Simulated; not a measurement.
# Ba2FeHO6, revPBE: a self-consistent calculation at fixed positions

Program: an electronic-structure code (development build), plane waves with its own PAW datasets. The cell is a known structure type with other elements put in, at an estimated volume. It was generated, and needn't be a real material.

## Input

Lengths are in Å, energies in eV and positions fractional. Keys for the starting density, mixing and convergence are left out.

```yaml
crystal:
  lattice:
    - [0.0, 3.903958, 3.903958]
    - [3.903958, 0.0, 3.903958]
    - [3.903958, 3.903958, 0.0]
  atoms:
    - { symbol: Ba, position: [0.25, 0.25, 0.25] }
    - { symbol: Ba, position: [0.75, 0.75, 0.75] }
    - { symbol: Fe, position: [0.5, 0.5, 0.5], spin: 4.0 }
    - { symbol: H, position: [0.0, 0.0, 0.0] }
    - { symbol: O, position: [0.7568, 0.2432, 0.2432] }
    - { symbol: O, position: [0.2432, 0.7568, 0.2432] }
    - { symbol: O, position: [0.2432, 0.7568, 0.7568] }
    - { symbol: O, position: [0.7568, 0.2432, 0.7568] }
    - { symbol: O, position: [0.2432, 0.2432, 0.7568] }
    - { symbol: O, position: [0.7568, 0.7568, 0.2432] }
kpoints:
  mp_grid: { grid: [4, 4, 4], shift: [0.0, 0.0, 0.0] }
magnetization:
  spin_polarized: true
scf:
  occupations: { method: methfessel_paxton, width: 0.1428 }
hamiltonian:
  pseudopotentials: { kind: paw }
  xc: revpbe
basis:
  ecutwfc: 420
```

## Result

- Free energy: -19820.9316 eV per cell, -1982.0932 eV per atom (its zero depends on the PAW datasets)
- Energy extrapolated to zero smearing: -19820.9305 eV per cell
- Valence electrons: 73
- k-points at the start of the run: 8
- Spin: collinear
- Total spin moment of the cell: about 5.1 μB

Electrons near each atom are the smooth valence density's integral over a sphere (radii in Å: Ba 1.40, Fe 1.40, H 0.66, O 0.95). The spheres may overlap, only waves up to 11 Å⁻¹ are summed, and the values aren't ionic charges. The spin moments are the program's own, from other spheres that don't overlap.

| Atom | Electrons | Spin moment, μB |
|---|---|---|
| Ba 1 | 7.47 | 0.02 |
| Ba 2 | 7.47 | 0.02 |
| Fe 3 | 16.09 | 2.24 |
| H 4 | 0.32 | -0.01 |
| O 5 | 5.49 | 0.39 |
| O 6 | 5.49 | 0.39 |
| O 7 | 5.49 | 0.39 |
| O 8 | 5.49 | 0.39 |
| O 9 | 5.49 | 0.39 |
| O 10 | 5.49 | 0.39 |

Long-wave Fourier components of the smooth valence density, as its integral over the cell times exp(-iG·r), in electrons:

| h k l | d, Å | Re | Im |
|---|---|---|---|
| 0 0 1 | 4.508 | -11.3 | 0.00 |
| 0 1 0 | 4.508 | -11.3 | 0.00 |
| 1 0 0 | 4.508 | -11.3 | 0.00 |
| 1 1 1 | 4.508 | -11.3 | 0.00 |
| 0 1 1 | 3.904 | 13.1 | 0.00 |
| 1 0 1 | 3.904 | 13.1 | 0.00 |
| 1 1 0 | 3.904 | 13.1 | 0.00 |
| 0 1 -1 | 2.760 | 8.56 | 0.00 |
| 1 0 -1 | 2.760 | 8.56 | 0.00 |
| 1 1 2 | 2.760 | 8.56 | 0.00 |
| 1 2 1 | 2.760 | 8.56 | 0.00 |
| 1 -1 0 | 2.760 | 8.56 | 0.00 |
| 2 1 1 | 2.760 | 8.56 | 0.00 |
| 0 1 2 | 2.354 | -9.59 | 0.00 |

This state isn't known to be the ground state.
